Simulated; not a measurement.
# H4O4Cd4Cl4, BLYP: a self-consistent calculation at fixed positions

Program: an electronic-structure code (development build), plane waves with its own PAW datasets. The cell is a known structure type with other elements put in, at an estimated volume. It was generated, and needn't be a real material.

## Input

Lengths are in Å, energies in eV and positions fractional. Keys for the starting density, mixing and convergence are left out.

```yaml
crystal:
  lattice:
    - [6.928917, 0.0, 0.0]
    - [0.0, 3.832679, 0.0]
    - [0.0, 0.0, 9.395032]
  atoms:
    - { symbol: H, position: [0.2985, 0.25, 0.3863] }
    - { symbol: H, position: [0.2015, 0.75, 0.8863] }
    - { symbol: H, position: [0.7985, 0.25, 0.1137] }
    - { symbol: H, position: [0.7015, 0.75, 0.6137] }
    - { symbol: O, position: [0.379, 0.25, 0.4617] }
    - { symbol: O, position: [0.121, 0.75, 0.9617] }
    - { symbol: O, position: [0.879, 0.25, 0.0383] }
    - { symbol: O, position: [0.621, 0.75, 0.5383] }
    - { symbol: Cd, position: [0.1941, 0.25, 0.0832] }
    - { symbol: Cd, position: [0.3059, 0.75, 0.5832] }
    - { symbol: Cd, position: [0.6941, 0.25, 0.4168] }
    - { symbol: Cd, position: [0.8059, 0.75, 0.9168] }
    - { symbol: Cl, position: [0.0536, 0.75, 0.32] }
    - { symbol: Cl, position: [0.4464, 0.25, 0.82] }
    - { symbol: Cl, position: [0.5536, 0.75, 0.18] }
    - { symbol: Cl, position: [0.9464, 0.25, 0.68] }
kpoints:
  mp_grid: { grid: [3, 5, 2], shift: [0.5, 0.0, 0.0] }
magnetization:
  spin_polarized: false
scf:
  occupations: { method: gaussian, width: 0.0883 }
  lower_state_search: "off"
hamiltonian:
  pseudopotentials: { kind: paw }
  xc: blyp
basis:
  ecutwfc: 420
```

## Result

- Free energy: -39763.8177 eV per cell, -2485.2386 eV per atom (its zero depends on the PAW datasets)
- Energy extrapolated to zero smearing: -39763.8177 eV per cell
- Valence electrons: 136
- k-points at the start of the run: 12
- Spin: not polarised

Electrons near each atom are the smooth valence density's integral over a sphere (radii in Å: H 0.66, O 0.95, Cd 1.40, Cl 1.28). The spheres may overlap, only waves up to 11 Å⁻¹ are summed, and the values aren't ionic charges.

| Atom | Electrons |
|---|---|
| H 1 | 1.25 |
| H 2 | 1.25 |
| H 3 | 1.25 |
| H 4 | 1.25 |
| O 5 | 5.90 |
| O 6 | 5.90 |
| O 7 | 5.90 |
| O 8 | 5.90 |
| Cd 9 | 18.51 |
| Cd 10 | 18.51 |
| Cd 11 | 18.51 |
| Cd 12 | 18.51 |
| Cl 13 | 6.15 |
| Cl 14 | 6.15 |
| Cl 15 | 6.15 |
| Cl 16 | 6.15 |

Long-wave Fourier components of the smooth valence density, as its integral over the cell times exp(-iG·r), in electrons:

| h k l | d, Å | Re | Im |
|---|---|---|---|
| 1 0 1 | 5.576 | 28.0 | 0.00 |
| 1 0 -1 | 5.576 | 28.0 | 0.00 |
| 0 0 2 | 4.697 | 39.4 | 0.00 |
| 1 0 2 | 3.888 | -36.3 | 0.00 |
| 1 0 -2 | 3.888 | 36.3 | 0.00 |
| 0 1 1 | 3.549 | -20.0 | 0.00 |
| 0 1 -1 | 3.549 | 20.0 | 0.00 |
| 2 0 0 | 3.465 | -32.2 | 0.00 |
| 2 0 1 | 3.251 | -21.7 | 0.00 |
| 2 0 -1 | 3.251 | 21.7 | 0.00 |
| 1 1 1 | 3.159 | -33.1 | 0.00 |
| 1 1 -1 | 3.159 | -33.1 | 0.00 |
| 1 -1 1 | 3.159 | 33.1 | 0.00 |
| 1 -1 -1 | 3.159 | 33.1 | 0.00 |

This state isn't known to be the ground state.
